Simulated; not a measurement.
# Te3Y2, a composed functional: a self-consistent calculation at fixed positions

Program: an electronic-structure code (development build), plane waves with its own PAW datasets. The cell is a known structure type with other elements put in, at an estimated volume. It was generated, and needn't be a real material.

## Input

Lengths are in Å, energies in eV and positions fractional. Keys for the starting density, mixing and convergence are left out.

```yaml
crystal:
  lattice:
    - [0.0, 4.179791, 0.0]
    - [4.179791, 0.0, 0.0]
    - [2.089896, 2.089896, -9.292714]
  atoms:
    - { symbol: Te, position: [0.2, 0.2, 0.6] }
    - { symbol: Te, position: [0.8, 0.8, 0.4] }
    - { symbol: Te, position: [0.0, 0.0, 0.0] }
    - { symbol: "Y", position: [0.4, 0.4, 0.2] }
    - { symbol: "Y", position: [0.6, 0.6, 0.8] }
kpoints:
  mp_grid: { grid: [5, 5, 2], shift: [0.0, 0.0, 0.5] }
magnetization:
  spin_polarized: false
scf:
  occupations: { method: fermi_dirac, width: 0.1087 }
  lower_state_search: "off"
hamiltonian:
  pseudopotentials: { kind: paw }
  xc: { exchange: { slater: 0.84, rpbe: 0.16 }, correlation: lyp }
basis:
  ecutwfc: 420
```

## Result

- Free energy: -27851.9128 eV per cell, -5570.3826 eV per atom (its zero depends on the PAW datasets)
- Energy extrapolated to zero smearing: -27851.8430 eV per cell
- Valence electrons: 70
- k-points at the start of the run: 15
- Spin: not polarised

Electrons near each atom are the smooth valence density's integral over a sphere (radii in Å: Te 1.40, Y 1.40). The spheres may overlap, only waves up to 11 Å⁻¹ are summed, and the values aren't ionic charges.

| Atom | Electrons |
|---|---|
| Te 1 | 14.01 |
| Te 2 | 14.01 |
| Te 3 | 14.09 |
| Y 4 | 8.67 |
| Y 5 | 8.67 |

Long-wave Fourier components of the smooth valence density, as its integral over the cell times exp(-iG·r), in electrons:

| h k l | d, Å | Re | Im |
|---|---|---|---|
| 0 0 1 | 9.293 | -3.22 | 0.00 |
| 0 0 2 | 4.646 | 7.91 | 0.00 |
| 0 1 1 | 4.078 | 7.84 | 0.00 |
| 1 0 1 | 4.078 | 7.84 | 0.00 |
| 0 1 0 | 4.078 | 7.84 | 0.00 |
| 1 0 0 | 4.078 | 7.84 | 0.00 |
| 0 1 2 | 3.465 | -2.82 | 0.00 |
| 0 1 -1 | 3.465 | -2.82 | 0.00 |
| 1 0 2 | 3.465 | -2.82 | 0.00 |
| 1 0 -1 | 3.465 | -2.82 | 0.00 |
| 0 0 3 | 3.098 | 7.18 | 0.00 |
| 1 1 1 | 2.956 | 37.8 | 0.00 |
| 1 -1 0 | 2.956 | 37.8 | 0.00 |
| 1 1 0 | 2.817 | -2.44 | 0.00 |

This state isn't known to be the ground state.
